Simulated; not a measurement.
# Cu2CaS2, r2SCAN +U: a self-consistent calculation at fixed positions

Program: an electronic-structure code (development build), plane waves with its own PAW datasets. The cell is strained, with displaced atoms. It was generated, and needn't be a real material.

## Input

Lengths are in Å, energies in eV and positions fractional. Keys for the starting density, mixing and convergence are left out.

```yaml
crystal:
  lattice:
    - [1.996357, 3.462349, 0.039161]
    - [-2.012092, 3.471433, 0.029749]
    - [0.015582, 0.065868, 6.541691]
  atoms:
    - { symbol: Cu, position: [0.325996, 0.359278, 0.369383], spin: 1.0 }
    - { symbol: Cu, position: [0.693223, 0.663786, 0.617003], spin: 1.0 }
    - { symbol: Ca, position: [0.00631, 0.998087, 0.003913] }
    - { symbol: S, position: [0.282545, 0.387924, 0.71899] }
    - { symbol: S, position: [0.760656, 0.593076, 0.236206] }
kpoints:
  mp_grid: { grid: [5, 5, 3], shift: [0.5, 0.0, 0.5] }
magnetization:
  spin_polarized: true
scf:
  occupations: { method: fermi_dirac }
  lower_state_search: "off"
hamiltonian:
  pseudopotentials: { kind: paw }
  xc: r2scan
  hubbard:
    projectors: all-electron-ortho-atomic
    sites: [{ species: Cu, l: d, u_eff: 1.09 }]
basis:
  ecutwfc: 500
```

## Result

- Free energy: -16900.5459 eV per cell, -3380.1092 eV per atom (its zero depends on the PAW datasets)
- Energy extrapolated to zero smearing: -16900.5459 eV per cell
- Valence electrons: 60
- k-points at the start of the run: 38
- Spin: collinear, with every site's spin moment under 0.01 μB

Electrons near each atom are the smooth valence density's integral over a sphere (radii in Å: Cu 1.40, Ca 1.40, S 1.32). The spheres may overlap, only waves up to 11 Å⁻¹ are summed, and the values aren't ionic charges.

| Atom | Electrons |
|---|---|
| Cu 1 | 18.67 |
| Cu 2 | 18.60 |
| Ca 3 | 8.46 |
| S 4 | 5.54 |
| S 5 | 5.56 |

Long-wave Fourier components of the smooth valence density, as its integral over the cell times exp(-iG·r), in electrons:

| h k l | d, Å | Re | Im |
|---|---|---|---|
| 0 0 1 | 6.541 | -17.4 | -1.36 |
| 0 1 0 | 3.477 | -16.9 | 1.06 |
| 1 1 0 | 3.466 | -13.1 | 2.18 |
| 1 0 0 | 3.463 | -6.62 | 0.60 |
| 0 0 2 | 3.270 | 0.58 | -1.98 |
| 1 1 1 | 3.088 | 29.7 | -3.18 |
| 1 0 1 | 3.079 | 0.81 | -0.15 |
| 0 1 1 | 3.078 | 4.31 | 0.79 |
| 0 1 -1 | 3.063 | 31.4 | -2.87 |
| 1 0 -1 | 3.043 | 27.6 | -1.38 |
| 1 1 -1 | 3.038 | 3.37 | 0.17 |
| 1 1 2 | 2.403 | -16.0 | 1.14 |
| 1 0 2 | 2.395 | 28.1 | 0.14 |
| 0 1 2 | 2.389 | 27.6 | 0.88 |

This state isn't known to be the ground state.
